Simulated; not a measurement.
# Eu3Ga4Ni4, PBE: a self-consistent calculation at fixed positions

Program: an electronic-structure code (development build), plane waves with its own PAW datasets. The cell is disordered. It was generated, and needn't be a real material.

## Input

Lengths are in Å, energies in eV and positions fractional. Keys for the starting density, mixing and convergence are left out.

```yaml
crystal:
  lattice:
    - [6.031861, 0.689658, 0.54984]
    - [-1.876311, 5.178104, 0.345615]
    - [-0.306959, 0.159386, 7.341493]
  atoms:
    - { symbol: Eu, position: [0.444215, 0.438675, 0.87297] }
    - { symbol: Eu, position: [0.898166, 0.192715, 0.830724] }
    - { symbol: Eu, position: [0.536575, 0.85389, 0.185718] }
    - { symbol: Ga, position: [0.087767, 0.847418, 0.620813] }
    - { symbol: Ga, position: [0.314193, 0.180817, 0.386671] }
    - { symbol: Ga, position: [0.497684, 0.981364, 0.644109] }
    - { symbol: Ga, position: [0.120877, 0.442388, 0.186278] }
    - { symbol: Ni, position: [0.8764, 0.132502, 0.433609] }
    - { symbol: Ni, position: [0.068715, 0.877337, 0.112049] }
    - { symbol: Ni, position: [0.703369, 0.391749, 0.204517] }
    - { symbol: Ni, position: [0.705222, 0.670646, 0.527898] }
kpoints:
  mp_grid: { grid: [3, 4, 3], shift: [0.5, 0.5, 0.5] }
magnetization:
  spin_polarized: false
scf:
  occupations: { method: fermi_dirac }
  lower_state_search: "off"
hamiltonian:
  pseudopotentials: { kind: paw }
  xc: pbe
basis:
  ecutwfc: 420
```

## Result

- Free energy: -64770.3246 eV per cell, -5888.2113 eV per atom (its zero depends on the PAW datasets)
- Energy extrapolated to zero smearing: -64769.0266 eV per cell
- Valence electrons: 175
- k-points at the start of the run: 18
- Spin: not polarised

Electrons near each atom are the smooth valence density's integral over a sphere (radii in Å: Eu 1.40, Ga 1.40, Ni 1.38). The spheres may overlap, only waves up to 11 Å⁻¹ are summed, and the values aren't ionic charges.

| Atom | Electrons |
|---|---|
| Eu 1 | 14.78 |
| Eu 2 | 14.78 |
| Eu 3 | 14.78 |
| Ga 4 | 12.05 |
| Ga 5 | 12.11 |
| Ga 6 | 12.14 |
| Ga 7 | 12.15 |
| Ni 8 | 17.54 |
| Ni 9 | 17.25 |
| Ni 10 | 17.47 |
| Ni 11 | 17.36 |

Long-wave Fourier components of the smooth valence density, as its integral over the cell times exp(-iG·r), in electrons:

| h k l | d, Å | Re | Im |
|---|---|---|---|
| 0 0 1 | 7.294 | -11.5 | -22.5 |
| 1 0 0 | 5.923 | 3.88 | 18.5 |
| 0 1 0 | 5.344 | 14.7 | -7.41 |
| 1 0 1 | 4.778 | 3.40 | -20.4 |
| 0 1 1 | 4.560 | -22.3 | 2.52 |
| 1 -1 0 | 4.521 | 10.9 | -1.61 |
| 1 0 -1 | 4.438 | -0.09 | -10.0 |
| 0 1 -1 | 4.098 | -14.1 | -10.0 |
| 1 -1 -1 | 3.908 | -2.05 | -6.59 |
| 1 -1 1 | 3.781 | -13.6 | 6.56 |
| 0 0 2 | 3.647 | -7.45 | -21.2 |
| 1 1 0 | 3.578 | 19.4 | -13.9 |
| 1 1 1 | 3.377 | 12.7 | 17.5 |
| 1 0 2 | 3.216 | 6.56 | 0.78 |

This state isn't known to be the ground state.
